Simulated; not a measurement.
# Rb3F6V, PBE: a self-consistent calculation at fixed positions

Program: an electronic-structure code (development build), plane waves with its own PAW datasets. The cell is a known structure type with other elements put in, then strained and with its atoms displaced. It was generated, and needn't be a real material.

## Input

Lengths are in Å, energies in eV and positions fractional. Keys for the starting density, mixing and convergence are left out.

```yaml
crystal:
  lattice:
    - [-0.051958, 4.504749, 4.426074]
    - [4.482232, -0.062276, 4.436392]
    - [4.52627, 4.559105, -0.106314]
  atoms:
    - { symbol: Rb, position: [0.271549, 0.29278, 0.20611] }
    - { symbol: Rb, position: [0.744636, 0.762742, 0.760486] }
    - { symbol: Rb, position: [0.477416, 0.505488, 0.501903] }
    - { symbol: F, position: [0.781567, 0.21221, 0.211023] }
    - { symbol: F, position: [0.221045, 0.740107, 0.232305] }
    - { symbol: F, position: [0.223612, 0.786365, 0.815065] }
    - { symbol: F, position: [0.796165, 0.257377, 0.76857] }
    - { symbol: F, position: [0.219495, 0.178675, 0.788813] }
    - { symbol: F, position: [0.786729, 0.807209, 0.238318] }
    - { symbol: V, position: [0.978457, 0.985903, 0.023996] }
kpoints:
  mp_grid: { grid: [4, 4, 4], shift: [0.0, 0.0, 0.5] }
magnetization:
  spin_polarized: false
scf:
  occupations: { method: fermi_dirac }
  lower_state_search: "off"
hamiltonian:
  pseudopotentials: { kind: paw }
  xc: pbe
basis:
  ecutwfc: 420
```

## Result

- Free energy: -17574.3108 eV per cell, -1757.4311 eV per atom (its zero depends on the PAW datasets)
- Energy extrapolated to zero smearing: -17574.1371 eV per cell
- Valence electrons: 82
- k-points at the start of the run: 32
- Spin: not polarised

Electrons near each atom are the smooth valence density's integral over a sphere (radii in Å: Rb 1.40, F 0.96, V 1.40). The spheres may overlap, only waves up to 11 Å⁻¹ are summed, and the values aren't ionic charges.

| Atom | Electrons |
|---|---|
| Rb 1 | 7.45 |
| Rb 2 | 7.44 |
| Rb 3 | 7.55 |
| F 4 | 6.74 |
| F 5 | 6.72 |
| F 6 | 6.74 |
| F 7 | 6.69 |
| F 8 | 6.72 |
| F 9 | 6.82 |
| V 10 | 13.72 |

Long-wave Fourier components of the smooth valence density, as its integral over the cell times exp(-iG·r), in electrons:

| h k l | d, Å | Re | Im |
|---|---|---|---|
| 0 0 1 | 5.305 | 14.0 | -1.72 |
| 0 1 0 | 5.236 | 10.3 | 1.53 |
| 1 0 0 | 5.220 | 11.1 | 0.20 |
| 1 1 1 | 5.140 | 20.0 | -0.99 |
| 1 0 1 | 4.562 | 17.4 | -1.93 |
| 0 1 1 | 4.529 | 18.5 | 0.34 |
| 1 1 0 | 4.482 | 19.1 | 4.56 |
| 0 1 -1 | 3.239 | 11.8 | -0.89 |
| 1 0 -1 | 3.221 | 12.3 | -0.18 |
| 1 -1 0 | 3.218 | 11.6 | 2.52 |
| 1 1 2 | 3.211 | 14.3 | 0.03 |
| 2 1 1 | 3.157 | 14.5 | 1.71 |
| 1 2 1 | 3.153 | 14.8 | -0.42 |
| 1 0 2 | 2.768 | 3.14 | -2.79 |

This state isn't known to be the ground state.
